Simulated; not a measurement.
# Ge8Pt4Ho4, PBE: a self-consistent calculation at fixed positions

Program: an electronic-structure code (development build), plane waves with its own PAW datasets. The cell is a crystal's, with a point defect. It was generated, and needn't be a real material.

## Input

Lengths are in Å, energies in eV and positions fractional. Keys for the starting density, mixing and convergence are left out.

```yaml
crystal:
  lattice:
    - [-0.279926, 8.892227, 0.008705]
    - [4.329339, -0.138065, 0.027492]
    - [1.972912, 4.368993, -8.042475]
  atoms:
    - { symbol: Ge, position: [0.417605, 0.446475, 0.148734] }
    - { symbol: Ge, position: [0.574398, 0.612375, 0.84389] }
    - { symbol: Pt, position: [0.590525, 0.351842, 0.297227] }
    - { symbol: Pt, position: [0.103557, 0.356125, 0.293236] }
    - { symbol: Pt, position: [0.375413, 0.630097, 0.711174] }
    - { symbol: Pt, position: [0.894432, 0.665271, 0.716044] }
    - { symbol: Ge, position: [0.202128, 0.187249, 0.594035] }
    - { symbol: Ho, position: [0.799032, 0.823915, 0.401076] }
    - { symbol: Ge, position: [0.078955, 0.562333, 0.835948] }
    - { symbol: Ge, position: [0.928687, 0.437826, 0.155977] }
    - { symbol: Ho, position: [0.251771, 0.996626, 0.980213] }
    - { symbol: Ho, position: [0.760854, 0.992301, 0.99844] }
    - { symbol: Ho, position: [0.536559, 0.195739, 0.612908] }
    - { symbol: Ge, position: [0.844221, 0.172055, 0.622718] }
    - { symbol: Ge, position: [0.445463, 0.828572, 0.413535] }
    - { symbol: Ge, position: [0.159365, 0.796508, 0.383849] }
kpoints:
  mp_grid: { grid: [3, 4, 3], shift: [0.5, 0.5, 0.5] }
magnetization:
  spin_polarized: false
scf:
  occupations: { method: fermi_dirac }
  lower_state_search: "off"
hamiltonian:
  pseudopotentials: { kind: paw }
  xc: pbe
basis:
  ecutwfc: 420
```

## Result

- Free energy: -129727.7494 eV per cell, -8107.9843 eV per atom (its zero depends on the PAW datasets)
- Energy extrapolated to zero smearing: -129726.4153 eV per cell
- Valence electrons: 268
- k-points at the start of the run: 18
- Spin: not polarised

Electrons near each atom are the smooth valence density's integral over a sphere (radii in Å: Ge 1.40, Pt 1.40, Ho 1.40). The spheres may overlap, only waves up to 11 Å⁻¹ are summed, and the values aren't ionic charges.

| Atom | Electrons |
|---|---|
| Ge 1 | 13.08 |
| Ge 2 | 13.08 |
| Pt 3 | 17.25 |
| Pt 4 | 17.26 |
| Pt 5 | 17.48 |
| Pt 6 | 17.26 |
| Ge 7 | 12.66 |
| Ho 8 | 19.05 |
| Ge 9 | 13.30 |
| Ge 10 | 13.14 |
| Ho 11 | 18.91 |
| Ho 12 | 18.90 |
| Ho 13 | 19.54 |
| Ge 14 | 13.19 |
| Ge 15 | 13.26 |
| Ge 16 | 13.10 |

Long-wave Fourier components of the smooth valence density, as its integral over the cell times exp(-iG·r), in electrons:

| h k l | d, Å | Re | Im |
|---|---|---|---|
| 0 0 1 | 8.060 | -21.0 | 6.01 |
| 1 0 0 | 7.786 | -5.22 | 2.09 |
| 1 0 1 | 7.769 | 7.41 | -8.89 |
| 1 0 -1 | 4.602 | 6.58 | 1.64 |
| 1 0 2 | 4.592 | -2.48 | 8.31 |
| 2 0 1 | 4.439 | -33.1 | 1.89 |
| 0 1 0 | 4.189 | -9.71 | 4.33 |
| 0 1 1 | 4.162 | -21.1 | 7.00 |
| 0 0 2 | 4.030 | -13.8 | 4.90 |
| 1 -1 0 | 3.987 | 0.41 | 2.00 |
| 2 0 0 | 3.893 | -1.93 | 6.90 |
| 2 0 2 | 3.884 | -2.61 | -8.22 |
| 1 1 1 | 3.793 | -1.09 | -7.89 |
| 1 -1 1 | 3.589 | 4.09 | 1.93 |

This state isn't known to be the ground state.
